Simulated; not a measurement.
# Br2N2Ti2, PBE: a self-consistent calculation at fixed positions

Program: an electronic-structure code (development build), plane waves with its own PAW datasets. The cell is a known structure type with other elements put in, at an estimated volume. It was generated, and needn't be a real material.

## Input

Lengths are in Å, energies in eV and positions fractional. Keys for the starting density, mixing and convergence are left out.

```yaml
crystal:
  lattice:
    - [4.069367, 0.0, 0.0]
    - [0.0, 3.367538, 0.0]
    - [0.0, 0.0, 8.065347]
  atoms:
    - { symbol: Br, position: [0.0, 0.0, 0.33] }
    - { symbol: Br, position: [0.5, 0.5, 0.67] }
    - { symbol: "N", position: [0.0, 0.0, 0.95] }
    - { symbol: "N", position: [0.5, 0.5, 0.05] }
    - { symbol: Ti, position: [0.0, 0.5, 0.1] }
    - { symbol: Ti, position: [0.5, 0.0, 0.9] }
kpoints:
  mp_grid: { grid: [5, 5, 3], shift: [0.5, 0.0, 0.0] }
magnetization:
  spin_polarized: false
scf:
  occupations: { method: fermi_dirac }
  lower_state_search: "off"
hamiltonian:
  pseudopotentials: { kind: paw }
  xc: pbe
basis:
  ecutwfc: 420
```

## Result

- Free energy: -11341.6038 eV per cell, -1890.2673 eV per atom (its zero depends on the PAW datasets)
- Energy extrapolated to zero smearing: -11341.6035 eV per cell
- Valence electrons: 48
- k-points at the start of the run: 18
- Spin: not polarised

Electrons near each atom are the smooth valence density's integral over a sphere (radii in Å: Br 1.40, N 1.02, Ti 1.40). The spheres may overlap, only waves up to 11 Å⁻¹ are summed, and the values aren't ionic charges.

| Atom | Electrons |
|---|---|
| Br 1 | 6.16 |
| Br 2 | 6.16 |
| N 3 | 4.89 |
| N 4 | 4.89 |
| Ti 5 | 11.34 |
| Ti 6 | 11.34 |

Long-wave Fourier components of the smooth valence density, as its integral over the cell times exp(-iG·r), in electrons:

| h k l | d, Å | Re | Im |
|---|---|---|---|
| 0 0 1 | 8.065 | 20.8 | 0.00 |
| 0 0 2 | 4.033 | 7.43 | 0.00 |
| 1 0 1 | 3.633 | 0.00 | -13.8 |
| 1 0 -1 | 3.633 | 0.00 | 13.8 |
| 0 1 1 | 3.107 | 0.00 | 5.44 |
| 0 1 -1 | 3.107 | 0.00 | -5.44 |
| 1 0 2 | 2.864 | 0.00 | -4.97 |
| 1 0 -2 | 2.864 | 0.00 | 4.97 |
| 0 0 3 | 2.688 | 4.23 | 0.00 |
| 1 1 0 | 2.594 | -2.51 | 0.00 |
| 1 -1 0 | 2.594 | -2.51 | 0.00 |
| 0 1 2 | 2.585 | 0.00 | 19.0 |
| 0 1 -2 | 2.585 | 0.00 | -19.0 |
| 1 1 1 | 2.470 | -6.13 | 0.00 |

This state isn't known to be the ground state.
